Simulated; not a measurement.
# Rb2Li2Cr2O8, PBE: a self-consistent calculation at fixed positions

Program: an electronic-structure code (development build), plane waves with its own PAW datasets. The cell is strained, with displaced atoms. It was generated, and needn't be a real material.

## Input

Lengths are in Å, energies in eV and positions fractional. Keys for the starting density, mixing and convergence are left out.

```yaml
crystal:
  lattice:
    - [5.631885, 0.101252, 0.034341]
    - [-2.728255, 4.610231, -0.017979]
    - [0.058325, -0.001586, 9.0287]
  atoms:
    - { symbol: Rb, position: [0.997204, 0.989318, 0.004662] }
    - { symbol: Rb, position: [0.994989, 0.005508, 0.507549] }
    - { symbol: Li, position: [0.349849, 0.685961, 0.195433] }
    - { symbol: Li, position: [0.657227, 0.331215, 0.694243] }
    - { symbol: Cr, position: [0.326751, 0.667009, 0.797369] }
    - { symbol: Cr, position: [0.668268, 0.332257, 0.295756] }
    - { symbol: O, position: [0.321779, 0.671036, 0.97538] }
    - { symbol: O, position: [0.666576, 0.335212, 0.472158] }
    - { symbol: O, position: [0.386337, 0.349142, 0.247059] }
    - { symbol: O, position: [0.650968, 0.030312, 0.236565] }
    - { symbol: O, position: [0.984583, 0.626117, 0.245634] }
    - { symbol: O, position: [0.355247, 0.401602, 0.746108] }
    - { symbol: O, position: [0.05085, 0.656386, 0.738174] }
    - { symbol: O, position: [0.620166, 0.967247, 0.73262] }
kpoints:
  mp_grid: { grid: [4, 4, 2], shift: [0.0, 0.0, 0.0] }
magnetization:
  spin_polarized: false
scf:
  occupations: { method: fermi_dirac }
  lower_state_search: "off"
hamiltonian:
  pseudopotentials: { kind: paw }
  xc: pbe
basis:
  ecutwfc: 420
```

## Result

- Free energy: -18247.6094 eV per cell, -1303.4007 eV per atom (its zero depends on the PAW datasets)
- Energy extrapolated to zero smearing: -18247.6094 eV per cell
- Valence electrons: 100
- k-points at the start of the run: 20
- Spin: not polarised

Electrons near each atom are the smooth valence density's integral over a sphere (radii in Å: Rb 1.40, Li 1.40, Cr 1.40, O 0.95). The spheres may overlap, only waves up to 11 Å⁻¹ are summed, and the values aren't ionic charges.

| Atom | Electrons |
|---|---|
| Rb 1 | 7.46 |
| Rb 2 | 7.46 |
| Li 3 | 3.70 |
| Li 4 | 3.44 |
| Cr 5 | 17.14 |
| Cr 6 | 16.48 |
| O 7 | 5.74 |
| O 8 | 5.75 |
| O 9 | 5.64 |
| O 10 | 5.70 |
| O 11 | 5.61 |
| O 12 | 5.79 |
| O 13 | 5.72 |
| O 14 | 5.64 |

Long-wave Fourier components of the smooth valence density, as the integral over the cell of the density times exp(-iG·r), in electrons:

| h k l | d, Å | Re | Im |
|---|---|---|---|
| 0 0 1 | 9.028 | -0.32 | -0.07 |
| 1 0 0 | 4.898 | -9.87 | -0.89 |
| 1 -1 0 | 4.741 | -11.7 | 0.53 |
| 0 1 0 | 4.659 | -9.75 | 1.36 |
| 0 0 2 | 4.514 | -31.8 | 8.37 |
| 1 0 1 | 4.324 | 20.5 | -15.7 |
| 1 0 -1 | 4.286 | -19.8 | -16.3 |
| 1 -1 1 | 4.217 | -20.4 | 14.5 |
| 1 -1 -1 | 4.179 | 19.4 | 14.7 |
| 0 1 -1 | 4.141 | 19.9 | 16.3 |
| 0 1 1 | 4.139 | -19.5 | 15.5 |
| 1 0 2 | 3.337 | 19.2 | -4.42 |
| 1 0 -2 | 3.302 | 16.9 | 6.14 |
| 1 -1 2 | 3.287 | 18.9 | -5.85 |

This state isn't known to be the ground state. Spin polarisation was switched off, and a magnetic state may lie much lower.
